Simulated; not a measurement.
# C2CuRb, PBE: a self-consistent calculation at fixed positions

Program: an electronic-structure code (development build), plane waves with its own PAW datasets. The cell is strained, with displaced atoms. It was generated, and needn't be a real material.

## Input

Lengths are in Å, energies in eV and positions fractional. Keys for the starting density, mixing and convergence are left out.

```yaml
crystal:
  lattice:
    - [4.566735, 0.006006, -0.009013]
    - [0.006006, 4.636982, -0.005552]
    - [-0.009936, -0.006121, 5.107051]
  atoms:
    - { symbol: C, position: [0.995509, 0.017604, 0.367925] }
    - { symbol: C, position: [0.001989, 0.982379, 0.623695] }
    - { symbol: Cu, position: [0.008452, 0.009282, 0.9893] }
    - { symbol: Rb, position: [0.503301, 0.495782, 0.514666] }
kpoints:
  mp_grid: { grid: [4, 4, 4], shift: [0.5, 0.5, 0.5] }
magnetization:
  spin_polarized: false
scf:
  occupations: { method: fermi_dirac }
  lower_state_search: "off"
hamiltonian:
  pseudopotentials: { kind: paw }
  xc: pbe
basis:
  ecutwfc: 420
```

## Result

- Free energy: -10393.0707 eV per cell, -2598.2677 eV per atom (its zero depends on the PAW datasets)
- Energy extrapolated to zero smearing: -10393.0707 eV per cell
- Valence electrons: 36
- k-points at the start of the run: 32
- Spin: not polarised

Electrons near each atom are the smooth valence density's integral over a sphere (radii in Å: C 1.06, Cu 1.40, Rb 1.40). The spheres may overlap, only waves up to 11 Å⁻¹ are summed, and the values aren't ionic charges.

| Atom | Electrons |
|---|---|
| C 1 | 4.07 |
| C 2 | 4.13 |
| Cu 3 | 18.76 |
| Rb 4 | 7.45 |

Long-wave Fourier components of the smooth valence density, as its integral over the cell times exp(-iG·r), in electrons:

| h k l | d, Å | Re | Im |
|---|---|---|---|
| 0 0 1 | 5.107 | 5.75 | 1.63 |
| 0 1 0 | 4.637 | 17.1 | -1.14 |
| 1 0 0 | 4.567 | 17.1 | -0.71 |
| 0 1 -1 | 3.437 | 16.9 | -1.26 |
| 0 1 1 | 3.429 | 16.1 | -0.28 |
| 1 0 -1 | 3.411 | 16.3 | -1.42 |
| 1 0 1 | 3.398 | 16.5 | -0.44 |
| 1 1 0 | 3.258 | 24.6 | -1.61 |
| 1 -1 0 | 3.249 | 24.6 | -0.10 |
| 1 1 -1 | 2.752 | 7.43 | -2.80 |
| 1 -1 -1 | 2.743 | 6.96 | -0.98 |
| 1 1 1 | 2.741 | 7.10 | -0.38 |
| 1 -1 1 | 2.740 | 7.78 | 1.45 |
| 0 0 2 | 2.554 | 16.3 | 1.18 |

This state isn't known to be the ground state.
